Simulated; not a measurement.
# O4PrClBi2, PBE: a self-consistent calculation at fixed positions

Program: an electronic-structure code (development build), plane waves with its own PAW datasets. The cell is a slab in vacuum. It was generated, and needn't be a real material.

## Input

Lengths are in Å, energies in eV and positions fractional. Keys for the starting density, mixing and convergence are left out.

```yaml
crystal:
  lattice:
    - [3.903174, 0.0, 0.0]
    - [-0.399614, -8.487096, 0.0]
    - [0.0, 0.0, 18.92398216]
  atoms:
    - { symbol: O, position: [0.556999, 0.844189, 0.54830978] }
    - { symbol: O, position: [0.058597, 0.831653, 0.45049078] }
    - { symbol: O, position: [0.521547, 0.149593, 0.54986405] }
    - { symbol: O, position: [0.040697, 0.15059, 0.45814406] }
    - { symbol: Pr, position: [0.003209, 0.984712, 0.54713565], spin: 2.0 }
    - { symbol: Cl, position: [0.020497, 0.503657, 0.5508345] }
    - { symbol: Bi, position: [0.56453, 0.709322, 0.44916551] }
    - { symbol: Bi, position: [0.433494, 0.285876, 0.45220658] }
kpoints:
  mp_grid: { grid: [5, 2, 1], shift: [0.0, 0.5, 0.0] }
magnetization:
  spin_polarized: true
scf:
  occupations: { method: fermi_dirac }
  lower_state_search: "off"
hamiltonian:
  pseudopotentials: { kind: paw }
  xc: pbe
efield:
  axis: 3
  dipole_correction: true
basis:
  ecutwfc: 420
```

## Result

- Free energy: -35078.2822 eV per cell, -4384.7853 eV per atom (its zero depends on the PAW datasets)
- Energy extrapolated to zero smearing: -35078.1750 eV per cell
- Valence electrons: 74
- k-points at the start of the run: 5
- Spin: collinear
- Total spin moment of the cell: about 1.6 μB

Electrons near each atom are the smooth valence density's integral over a sphere (radii in Å: O 0.95, Pr 1.40, Cl 1.28, Bi 1.40). The spheres may overlap, only waves up to 11 Å⁻¹ are summed, and the values aren't ionic charges. The spin moments are the program's own, from other spheres that don't overlap.

| Atom | Electrons | Spin moment, μB |
|---|---|---|
| O 1 | 5.68 | -0.04 |
| O 2 | 5.66 | -0.01 |
| O 3 | 5.59 | -0.04 |
| O 4 | 5.78 | -0.01 |
| Pr 5 | 10.68 | 1.47 |
| Cl 6 | 6.11 | 0.01 |
| Bi 7 | 12.73 | 0.01 |
| Bi 8 | 12.99 | 0.00 |

Long-wave Fourier components of the smooth valence density, as the integral over the cell of the density times exp(-iG·r), in electrons:

| h k l | d, Å | Re | Im |
|---|---|---|---|
| 0 0 1 | 18.924 | -69.5 | -2.77 |
| 0 0 2 | 9.462 | 57.0 | 5.03 |
| 0 1 0 | 8.487 | 11.4 | 1.57 |
| 0 1 1 | 7.744 | -10.6 | 1.84 |
| 0 1 -1 | 7.744 | -11.1 | -4.55 |
| 0 1 2 | 6.318 | 9.05 | -5.06 |
| 0 1 -2 | 6.318 | 9.68 | 6.60 |
| 0 0 3 | 6.308 | -39.4 | -6.50 |
| 0 1 3 | 5.063 | -6.88 | 7.51 |
| 0 1 -3 | 5.063 | -7.33 | -7.46 |
| 0 0 4 | 4.731 | 20.1 | 7.12 |
| 0 2 0 | 4.244 | -13.4 | 0.11 |
| 0 2 1 | 4.141 | 12.2 | 9.33 |
| 0 2 -1 | 4.141 | 13.1 | -9.47 |

This state isn't known to be the ground state. An open f shell has many self-consistent states, and a run often ends in a higher one.
